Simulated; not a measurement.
# Sn2Rb4Au7, PBE: a self-consistent calculation at fixed positions

Program: an electronic-structure code (development build), plane waves with its own PAW datasets. The cell is strained, with displaced atoms. It was generated, and needn't be a real material.

## Input

Lengths are in Å, energies in eV and positions fractional. Keys for the starting density, mixing and convergence are left out.

```yaml
crystal:
  lattice:
    - [6.785079, 0.002878, -0.001086]
    - [-3.390047, 5.923084, -0.001376]
    - [-3.393258, 1.970242, 9.6299]
  atoms:
    - { symbol: Sn, position: [0.457041, 0.534528, 0.363473] }
    - { symbol: Sn, position: [0.536386, 0.435229, 0.648848] }
    - { symbol: Rb, position: [0.820598, 0.202569, 0.430016] }
    - { symbol: Rb, position: [0.188217, 0.798711, 0.566448] }
    - { symbol: Au, position: [0.014953, 0.001021, 0.000714] }
    - { symbol: Au, position: [0.791389, 0.227316, 0.760124] }
    - { symbol: Au, position: [0.78292, 0.816497, 0.766227] }
    - { symbol: Au, position: [0.218114, 0.227175, 0.771908] }
    - { symbol: Au, position: [0.203722, 0.78787, 0.215283] }
    - { symbol: Au, position: [0.807995, 0.795784, 0.230468] }
    - { symbol: Au, position: [0.187566, 0.191305, 0.222] }
    - { symbol: Rb, position: [0.674603, 0.314879, 0.032633] }
    - { symbol: Rb, position: [0.311004, 0.676198, 0.957004] }
kpoints:
  mp_grid: { grid: [3, 3, 2], shift: [0.0, 0.0, 0.0] }
magnetization:
  spin_polarized: false
scf:
  occupations: { method: fermi_dirac }
  lower_state_search: "off"
hamiltonian:
  pseudopotentials: { kind: paw }
  xc: pbe
basis:
  ecutwfc: 420
```

## Result

- Free energy: -117166.9505 eV per cell, -9012.8423 eV per atom (its zero depends on the PAW datasets)
- Energy extrapolated to zero smearing: -117166.8966 eV per cell
- Valence electrons: 197
- k-points at the start of the run: 10
- Spin: not polarised

Electrons near each atom are the smooth valence density's integral over a sphere (radii in Å: Sn 1.40, Rb 1.40, Au 1.40). The spheres may overlap, only waves up to 11 Å⁻¹ are summed, and the values aren't ionic charges.

| Atom | Electrons |
|---|---|
| Sn 1 | 12.33 |
| Sn 2 | 12.53 |
| Rb 3 | 7.45 |
| Rb 4 | 7.45 |
| Au 5 | 17.94 |
| Au 6 | 17.89 |
| Au 7 | 17.84 |
| Au 8 | 17.95 |
| Au 9 | 17.88 |
| Au 10 | 17.89 |
| Au 11 | 17.90 |
| Rb 12 | 7.46 |
| Rb 13 | 7.46 |

Long-wave Fourier components of the smooth valence density, as its integral over the cell times exp(-iG·r), in electrons:

| h k l | d, Å | Re | Im |
|---|---|---|---|
| 0 0 1 | 9.630 | 17.5 | 1.43 |
| 0 1 0 | 5.804 | 18.4 | -3.53 |
| 1 0 0 | 5.771 | 21.3 | -2.15 |
| 1 -1 -1 | 5.767 | 18.2 | -0.25 |
| 0 1 1 | 5.480 | 55.0 | -1.64 |
| 1 0 -1 | 5.455 | 50.8 | 1.94 |
| 1 -1 0 | 5.451 | 52.5 | -1.14 |
| 0 0 2 | 4.815 | -59.7 | -5.24 |
| 0 1 -1 | 4.582 | -5.97 | 4.63 |
| 1 0 1 | 4.563 | -3.39 | -10.7 |
| 1 -1 -2 | 4.563 | -7.90 | -5.19 |
| 0 1 2 | 4.135 | 0.11 | -1.65 |
| 1 0 -2 | 4.126 | 0.47 | -0.70 |
| 1 -1 1 | 4.123 | 0.66 | -3.82 |

This state isn't known to be the ground state.
